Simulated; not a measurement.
# Cs2MoCl6, LDA: a self-consistent calculation at fixed positions

Program: an electronic-structure code (development build), plane waves with its own PAW datasets. The cell is a slab in vacuum. It was generated, and needn't be a real material.

## Input

Lengths are in Å, energies in eV and positions fractional. Keys for the starting density, mixing and convergence are left out.

```yaml
crystal:
  lattice:
    - [7.220088, 0.0, 0.0]
    - [3.589009, 6.260823, 0.0]
    - [0.0, 0.0, 18.7124817]
  atoms:
    - { symbol: Cs, position: [0.379521, 0.375583, 0.45765852] }
    - { symbol: Cs, position: [0.050285, 0.043316, 0.61336704] }
    - { symbol: Mo, position: [0.020252, 0.057179, 0.38213369] }
    - { symbol: Cl, position: [0.342212, 0.88518, 0.44820825] }
    - { symbol: Cl, position: [0.500104, 0.102513, 0.61755411] }
    - { symbol: Cl, position: [0.081255, 0.52913, 0.61786631] }
    - { symbol: Cl, position: [0.875607, 0.375476, 0.45109834] }
    - { symbol: Cl, position: [0.523295, 0.547733, 0.61570602] }
    - { symbol: Cl, position: [0.888999, 0.892224, 0.45105417] }
kpoints:
  mp_grid: { grid: [3, 3, 1], shift: [0.0, 0.0, 0.0] }
magnetization:
  spin_polarized: false
scf:
  occupations: { method: fermi_dirac }
hamiltonian:
  pseudopotentials: { kind: paw }
  xc: lda
basis:
  ecutwfc: 420
efield:
  axis: 3
  dipole_correction: true
```

## Result

- Free energy: -22120.7508 eV per cell, -2457.8612 eV per atom (its zero depends on the PAW datasets)
- Energy extrapolated to zero smearing: -22120.4666 eV per cell
- Valence electrons: 74
- k-points at the start of the run: 5
- Spin: not polarised

Electrons near each atom are the smooth valence density's integral over a sphere (radii in Å: Cs 1.40, Mo 1.40, Cl 1.28). The spheres may overlap, only waves up to 11 Å⁻¹ are summed, and the values aren't ionic charges.

| Atom | Electrons |
|---|---|
| Cs 1 | 6.66 |
| Cs 2 | 6.66 |
| Mo 3 | 12.54 |
| Cl 4 | 6.15 |
| Cl 5 | 5.98 |
| Cl 6 | 5.97 |
| Cl 7 | 6.14 |
| Cl 8 | 5.98 |
| Cl 9 | 6.20 |

Long-wave Fourier components of the smooth valence density, as the integral over the cell of the density times exp(-iG·r), in electrons:

| h k l | d, Å | Re | Im |
|---|---|---|---|
| 0 0 1 | 18.712 | -60.1 | 1.87 |
| 0 0 2 | 9.356 | 27.0 | 0.79 |
| 1 0 0 | 6.264 | 11.9 | -7.11 |
| 0 1 0 | 6.261 | 10.7 | -7.81 |
| 1 1 0 | 6.246 | 14.1 | -3.78 |
| 0 0 3 | 6.237 | 6.14 | -8.48 |
| 1 0 1 | 5.940 | -7.49 | -3.11 |
| 1 0 -1 | 5.940 | -10.2 | 14.1 |
| 0 1 1 | 5.937 | -9.02 | -2.21 |
| 0 1 -1 | 5.937 | -6.68 | 14.2 |
| 1 1 1 | 5.924 | -15.7 | -4.16 |
| 1 1 -1 | 5.924 | -5.97 | 9.47 |
| 1 0 2 | 5.205 | -0.07 | 10.6 |
| 1 0 -2 | 5.205 | 3.52 | -14.1 |

This state isn't known to be the ground state.
